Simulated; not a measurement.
# Cl4Os, a composed functional: a self-consistent calculation at fixed positions

Program: an electronic-structure code (development build), plane waves with its own PAW datasets. The cell matches entry 4343760 of the Crystallography Open Database, at 1.041 times its volume per atom.

## Input

Lengths are in Å, energies in eV and positions fractional. Keys for the starting density, mixing and convergence are left out.

```yaml
crystal:
  lattice:
    - [4.018536, 4.219742, 0.0]
    - [4.018536, -4.219742, 0.0]
    - [0.0, 0.0, -3.608523]
  atoms:
    - { symbol: Cl, position: [0.1894, 0.8106, 0.5] }
    - { symbol: Cl, position: [0.8106, 0.1894, 0.5] }
    - { symbol: Os, position: [0.0, 0.0, 0.0] }
    - { symbol: Cl, position: [0.2852, 0.2852, 0.0] }
    - { symbol: Cl, position: [0.7148, 0.7148, 0.0] }
kpoints:
  mp_grid: { grid: [3, 3, 5], shift: [0.5, 0.5, 0.5] }
magnetization:
  spin_polarized: false
scf:
  occupations: { method: fermi_dirac, width: 0.0408 }
  lower_state_search: "off"
hamiltonian:
  pseudopotentials: { kind: paw }
  xc: { exchange: { b88: 0.67, slater: 0.33 }, correlation: lyp }
basis:
  ecutwfc: 420
```

## Result

- Free energy: -15544.0463 eV per cell, -3108.8093 eV per atom (its zero depends on the PAW datasets)
- Energy extrapolated to zero smearing: -15544.0218 eV per cell
- Valence electrons: 44
- k-points at the start of the run: 12
- Spin: not polarised

Electrons near each atom are the smooth valence density's integral over a sphere (radii in Å: Cl 1.28, Os 1.40). The spheres may overlap, only waves up to 11 Å⁻¹ are summed, and the values aren't ionic charges.

| Atom | Electrons |
|---|---|
| Cl 1 | 6.22 |
| Cl 2 | 6.22 |
| Os 3 | 14.81 |
| Cl 4 | 6.18 |
| Cl 5 | 6.18 |

Long-wave Fourier components of the smooth valence density, as its integral over the cell times exp(-iG·r), in electrons:

| h k l | d, Å | Re | Im |
|---|---|---|---|
| 0 1 0 | 5.820 | 15.1 | 0.00 |
| 1 0 0 | 5.820 | 15.1 | 0.00 |
| 1 -1 0 | 4.220 | 14.4 | 0.00 |
| 1 1 0 | 4.019 | 11.9 | 0.00 |
| 0 0 1 | 3.608 | 10.5 | 0.00 |
| 0 1 1 | 3.067 | 4.99 | 0.00 |
| 0 1 -1 | 3.067 | 4.99 | 0.00 |
| 1 0 1 | 3.067 | 4.99 | 0.00 |
| 1 0 -1 | 3.067 | 4.99 | 0.00 |
| 0 2 0 | 2.910 | -1.97 | 0.00 |
| 2 0 0 | 2.910 | -1.97 | 0.00 |
| 1 -1 1 | 2.743 | 18.4 | 0.00 |
| 1 -1 -1 | 2.743 | 18.4 | 0.00 |
| 1 1 1 | 2.685 | -3.11 | 0.00 |

This state isn't known to be the ground state.
